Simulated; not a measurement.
# W2Bi4, r2SCAN: a self-consistent calculation at fixed positions

Program: an electronic-structure code (development build), plane waves with its own PAW datasets. The cell is a known structure type with other elements put in, at an estimated volume. It was generated, and needn't be a real material.

## Input

Lengths are in Å, energies in eV and positions fractional. Keys for the starting density, mixing and convergence are left out.

```yaml
crystal:
  lattice:
    - [-3.256927, 3.256927, 2.786067]
    - [3.256927, -3.256927, 2.786067]
    - [3.256927, 3.256927, -2.786067]
  atoms:
    - { symbol: W, position: [0.25, 0.25, 0.0] }
    - { symbol: W, position: [0.75, 0.75, 0.0] }
    - { symbol: Bi, position: [0.6529, 0.1529, 0.8058] }
    - { symbol: Bi, position: [0.1529, 0.3471, 0.5] }
    - { symbol: Bi, position: [0.3471, 0.8471, 0.1942] }
    - { symbol: Bi, position: [0.8471, 0.6529, 0.5] }
kpoints:
  mp_grid: { grid: [4, 4, 4], shift: [0.5, 0.5, 0.5] }
magnetization:
  spin_polarized: false
scf:
  occupations: { method: fermi_dirac }
  lower_state_search: "off"
hamiltonian:
  pseudopotentials: { kind: paw }
  xc: r2scan
basis:
  ecutwfc: 500
```

## Result

- Free energy: -70432.5924 eV per cell, -11738.7654 eV per atom (its zero depends on the PAW datasets)
- Energy extrapolated to zero smearing: -70432.5476 eV per cell
- Valence electrons: 88
- k-points at the start of the run: 11
- Spin: not polarised

Electrons near each atom are the smooth valence density's integral over a sphere (radii in Å: W 1.40, Bi 1.40). The spheres may overlap, only waves up to 11 Å⁻¹ are summed, and the values aren't ionic charges.

| Atom | Electrons |
|---|---|
| W 1 | 12.72 |
| W 2 | 12.72 |
| Bi 3 | 13.18 |
| Bi 4 | 13.18 |
| Bi 5 | 13.18 |
| Bi 6 | 13.18 |

Long-wave Fourier components of the smooth valence density, as its integral over the cell times exp(-iG·r), in electrons:

| h k l | d, Å | Re | Im |
|---|---|---|---|
| 1 -1 0 | 4.606 | 6.44 | 0.00 |
| 0 0 1 | 4.606 | 6.44 | 0.00 |
| 1 -1 -1 | 3.257 | 4.39 | 0.00 |
| 1 -1 1 | 3.257 | 4.39 | 0.00 |
| 1 1 -1 | 2.786 | 15.4 | 0.00 |
| 2 -1 -1 | 2.582 | -20.4 | 0.00 |
| 0 1 1 | 2.582 | 20.4 | 0.00 |
| 0 1 -2 | 2.582 | -20.4 | 0.00 |
| 1 0 1 | 2.582 | -20.4 | 0.00 |
| 1 0 -2 | 2.582 | 20.4 | 0.00 |
| 1 -2 0 | 2.582 | -20.4 | 0.00 |
| 1 -2 1 | 2.582 | 20.4 | 0.00 |
| 2 -1 0 | 2.582 | 20.4 | 0.00 |
| 0 2 -1 | 2.384 | -18.5 | 0.00 |

This state isn't known to be the ground state.
